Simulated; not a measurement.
# Ag4Cd4, PBE: a self-consistent calculation at fixed positions

Program: an electronic-structure code (development build), plane waves with its own PAW datasets. The cell is a known structure type with other elements put in, at an estimated volume, with no exact symmetry. It was generated, and needn't be a real material.

## Input

Lengths are in Å, energies in eV and positions fractional. Keys for the starting density, mixing and convergence are left out.

```yaml
crystal:
  lattice:
    - [3.21257237, 0.05961062, -3.36257991]
    - [0.0772067, 6.72447243, -0.04201353]
    - [3.40732382, 0.01759709, 3.55733137]
  atoms:
    - { symbol: Ag, position: [0.000814, 0.007347, 0.002444] }
    - { symbol: Ag, position: [0.993825, 0.496956, 0.017291] }
    - { symbol: Ag, position: [0.490195, 0.003891, 0.507115] }
    - { symbol: Ag, position: [0.496378, 0.482163, 0.510021] }
    - { symbol: Cd, position: [0.000474, 0.258734, 0.50101] }
    - { symbol: Cd, position: [0.996463, 0.750519, 0.51772] }
    - { symbol: Cd, position: [0.485812, 0.247993, 0.993049] }
    - { symbol: Cd, position: [0.486072, 0.763995, 0.988308] }
kpoints:
  mp_grid: { grid: [4, 3, 4], shift: [0.5, 0.5, 0.0] }
magnetization:
  spin_polarized: false
scf:
  occupations: { method: fermi_dirac }
  lower_state_search: "off"
hamiltonian:
  pseudopotentials: { kind: paw }
  xc: pbe
basis:
  ecutwfc: 420
```

## Result

- Free energy: -63380.3674 eV per cell, -7922.5459 eV per atom (its zero depends on the PAW datasets)
- Energy extrapolated to zero smearing: -63380.3322 eV per cell
- Valence electrons: 156
- k-points at the start of the run: 24
- Spin: not polarised

Electrons near each atom are the smooth valence density's integral over a sphere (radii in Å: Ag 1.40, Cd 1.40). The spheres may overlap, only waves up to 11 Å⁻¹ are summed, and the values aren't ionic charges.

| Atom | Electrons |
|---|---|
| Ag 1 | 18.06 |
| Ag 2 | 18.04 |
| Ag 3 | 18.06 |
| Ag 4 | 18.06 |
| Cd 5 | 18.79 |
| Cd 6 | 18.73 |
| Cd 7 | 18.78 |
| Cd 8 | 18.74 |

Long-wave Fourier components of the smooth valence density, as its integral over the cell times exp(-iG·r), in electrons:

| h k l | d, Å | Re | Im |
|---|---|---|---|
| 0 1 0 | 6.723 | 0.98 | -3.54 |
| 0 0 1 | 4.921 | -0.01 | 3.72 |
| 1 0 0 | 4.645 | 0.15 | -3.42 |
| 0 1 1 | 3.986 | 0.33 | 2.28 |
| 0 1 -1 | 3.955 | 4.37 | -0.19 |
| 1 1 0 | 3.868 | -2.89 | -0.23 |
| 1 -1 0 | 3.776 | -1.93 | -2.45 |
| 1 0 -1 | 3.455 | -3.38 | 1.96 |
| 0 2 0 | 3.361 | -3.36 | 5.48 |
| 1 0 1 | 3.305 | -2.93 | -4.33 |
| 1 1 -1 | 3.090 | 1.06 | -3.98 |
| 1 -1 -1 | 3.057 | -2.03 | 0.92 |
| 1 1 1 | 2.994 | -1.33 | -1.28 |
| 1 -1 1 | 2.939 | 0.24 | 3.48 |

This state isn't known to be the ground state.
